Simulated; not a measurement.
# I16Pt8Ni, PBE +U: a self-consistent calculation at fixed positions

Program: an electronic-structure code (development build), plane waves with its own PAW datasets. The cell is a crystal's, with a point defect. It was generated, and needn't be a real material.

## Input

Lengths are in Å, energies in eV and positions fractional. Keys for the starting density, mixing and convergence are left out.

```yaml
crystal:
  lattice:
    - [9.074709, -0.217338, -6.792717]
    - [-0.226412, 8.904228, -0.001304]
    - [5.090267, -0.134918, 6.203129]
  atoms:
    - { symbol: I, position: [0.374814, 0.096815, 0.622648], spin: 0.0 }
    - { symbol: I, position: [0.869546, 0.078197, 0.164475], spin: 0.0 }
    - { symbol: I, position: [0.382644, 0.582905, 0.588855], spin: 0.0 }
    - { symbol: I, position: [0.876378, 0.592866, 0.101359], spin: 0.0 }
    - { symbol: I, position: [0.134776, 0.91173, 0.865123], spin: 0.0 }
    - { symbol: I, position: [0.619497, 0.919242, 0.333616], spin: 0.0 }
    - { symbol: I, position: [0.120033, 0.412595, 0.874364], spin: 0.0 }
    - { symbol: I, position: [0.609339, 0.408523, 0.391614], spin: 0.0 }
    - { symbol: I, position: [0.144216, 0.325986, 0.391962], spin: 0.0 }
    - { symbol: I, position: [0.647153, 0.326587, 0.895203], spin: 0.0 }
    - { symbol: I, position: [0.115548, 0.842423, 0.346256], spin: 0.0 }
    - { symbol: I, position: [0.610474, 0.84693, 0.87091], spin: 0.0 }
    - { symbol: I, position: [0.348683, 0.669491, 0.091377], spin: 0.0 }
    - { symbol: I, position: [0.858832, 0.673716, 0.589488], spin: 0.0 }
    - { symbol: I, position: [0.389289, 0.167962, 0.154538], spin: 0.0 }
    - { symbol: I, position: [0.894435, 0.172405, 0.646705], spin: 0.0 }
    - { symbol: Pt, position: [0.125826, 0.640866, 0.098876], spin: 0.0 }
    - { symbol: Pt, position: [0.628664, 0.629261, 0.630548], spin: 0.0 }
    - { symbol: Pt, position: [0.129854, 0.118053, 0.63084], spin: 0.0 }
    - { symbol: Pt, position: [0.634165, 0.125774, 0.123554], spin: 0.0 }
    - { symbol: Pt, position: [0.377735, 0.369583, 0.381939], spin: 0.0 }
    - { symbol: Pt, position: [0.889437, 0.383827, 0.878783], spin: 0.0 }
    - { symbol: Pt, position: [0.382562, 0.868218, 0.857502], spin: 0.0 }
    - { symbol: Pt, position: [0.878868, 0.8633, 0.364406], spin: 0.0 }
    - { symbol: Ni, position: [0.372801, 0.93549, 0.355139], spin: 2.0 }
kpoints:
  mp_grid: { grid: [2, 2, 3], shift: [0.5, 0.0, 0.5] }
magnetization:
  spin_polarized: true
scf:
  occupations: { method: fermi_dirac }
hamiltonian:
  pseudopotentials: { kind: paw }
  xc: pbe
  hubbard:
    projectors: all-electron-ortho-atomic
    sites: [{ species: Ni, l: d, u: 4.48, j: 0.55 }]
basis:
  ecutwfc: 420
```

## Result

- Free energy: -226229.2544 eV per cell, -9049.1702 eV per atom (its zero depends on the PAW datasets)
- Energy extrapolated to zero smearing: -226229.1457 eV per cell
- Valence electrons: 434
- k-points at the start of the run: 6
- Spin: collinear

Electrons near each atom are the smooth valence density's integral over a sphere (radii in Å: I 1.40, Pt 1.40, Ni 1.38). The spheres may overlap, only waves up to 11 Å⁻¹ are summed, and the values aren't ionic charges. The spin moments are the program's own, from other spheres that don't overlap.

| Atom | Electrons | Spin moment, μB |
|---|---|---|
| I 1 | 15.08 | 0.01 |
| I 2 | 15.11 | 0.00 |
| I 3 | 15.14 | 0.00 |
| I 4 | 15.10 | 0.00 |
| I 5 | 15.05 | 0.00 |
| I 6 | 15.11 | 0.01 |
| I 7 | 15.10 | 0.00 |
| I 8 | 15.08 | 0.00 |
| I 9 | 15.08 | 0.00 |
| I 10 | 15.09 | 0.00 |
| I 11 | 15.09 | 0.00 |
| I 12 | 15.08 | 0.00 |
| I 13 | 15.13 | 0.01 |
| I 14 | 15.15 | 0.00 |
| I 15 | 15.14 | 0.02 |
| I 16 | 15.08 | 0.00 |
| Pt 17 | 16.98 | 0.00 |
| Pt 18 | 16.87 | 0.00 |
| Pt 19 | 16.87 | 0.00 |
| Pt 20 | 16.98 | 0.00 |
| Pt 21 | 17.14 | 0.00 |
| Pt 22 | 17.01 | 0.00 |
| Pt 23 | 16.89 | 0.00 |
| Pt 24 | 17.01 | 0.00 |
| Ni 25 | 17.21 | 0.96 |

Eigenvalues of the Hubbard occupation matrices (spin up; spin down):

- Ni 25 3d: 0.96 0.99 0.99 0.99 0.99; 0.09 0.90 0.98 0.98 0.99

Long-wave Fourier components of the smooth valence density, as its integral over the cell times exp(-iG·r), in electrons:

| h k l | d, Å | Re | Im |
|---|---|---|---|
| 1 0 0 | 11.318 | -12.6 | -14.9 |
| 0 1 0 | 8.896 | 20.2 | 7.91 |
| 0 0 1 | 8.013 | -9.77 | -16.2 |
| 1 -1 0 | 7.127 | -15.9 | -9.71 |
| 1 1 0 | 6.868 | -8.11 | -12.4 |
| 1 0 1 | 6.679 | 8.67 | 23.0 |
| 1 0 -1 | 6.409 | 17.7 | -0.56 |
| 0 1 -1 | 6.049 | -14.2 | 23.7 |
| 0 1 1 | 5.863 | -2.68 | -15.1 |
| 2 0 0 | 5.659 | 0.47 | 15.9 |
| 1 -1 1 | 5.470 | -108 | 14.6 |
| 1 1 1 | 5.221 | 93.8 | 13.2 |
| 1 1 -1 | 5.209 | -79.8 | 9.42 |
| 1 -1 -1 | 5.191 | -81.8 | 1.81 |

This state isn't known to be the ground state.
